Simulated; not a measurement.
# La, r2SCAN: a self-consistent calculation at fixed positions

Program: an electronic-structure code (development build), plane waves with its own PAW datasets. The system is an isolated atom, molecule or cluster in a periodic box.

## Input

Lengths are in Å, energies in eV and positions fractional. Keys for the starting density, mixing and convergence are left out.

```yaml
crystal:
  lattice:
    - [11.963555, 0.0, 0.0]
    - [0.0, 11.812065, 0.0]
    - [0.0, 0.0, 9.551605]
  atoms:
    - { symbol: La, position: [0.30133, 0.709101, 0.808163] }
kpoints:
  mp_grid: { grid: [1, 1, 1], shift: [0.0, 0.0, 0.0] }
magnetization:
  spin_polarized: false
scf:
  occupations: { method: fermi_dirac }
  lower_state_search: "off"
hamiltonian:
  pseudopotentials: { kind: paw }
  xc: r2scan
basis:
  ecutwfc: 500
```

## Result

- Free energy: -6260.0703 eV per cell, -6260.0703 eV per atom (its zero depends on the PAW datasets)
- Energy extrapolated to zero smearing: -6259.8857 eV per cell
- Valence electrons: 11
- k-points at the start of the run: 1
- Spin: not polarised

Electrons near each atom are the smooth valence density's integral over a sphere (radii in Å: La 1.40). The spheres may overlap, only waves up to 11 Å⁻¹ are summed, and the values aren't ionic charges.

| Atom | Electrons |
|---|---|
| La 1 | 8.02 |

Long-wave Fourier components of the smooth valence density, as its integral over the cell times exp(-iG·r), in electrons:

| h k l | d, Å | Re | Im |
|---|---|---|---|
| 1 0 0 | 11.964 | -3.18 | -9.50 |
| 0 1 0 | 11.812 | -2.54 | 9.66 |
| 0 0 1 | 9.552 | 3.39 | 8.86 |
| 1 1 0 | 8.405 | 9.15 | -0.60 |
| 1 -1 0 | 8.405 | -7.67 | 5.02 |
| 1 0 1 | 7.464 | 6.76 | -5.55 |
| 1 0 -1 | 7.464 | -8.73 | -0.38 |
| 0 1 1 | 7.427 | -8.67 | 0.94 |
| 0 1 -1 | 7.427 | 7.09 | 5.09 |
| 1 1 1 | 6.310 | 3.38 | 7.35 |
| 1 1 -1 | 6.310 | 2.39 | -7.72 |
| 1 -1 1 | 6.310 | -6.55 | -4.74 |
| 1 -1 -1 | 6.310 | 1.72 | 7.90 |
| 2 0 0 | 5.982 | -6.31 | 4.75 |

This state isn't known to be the ground state.
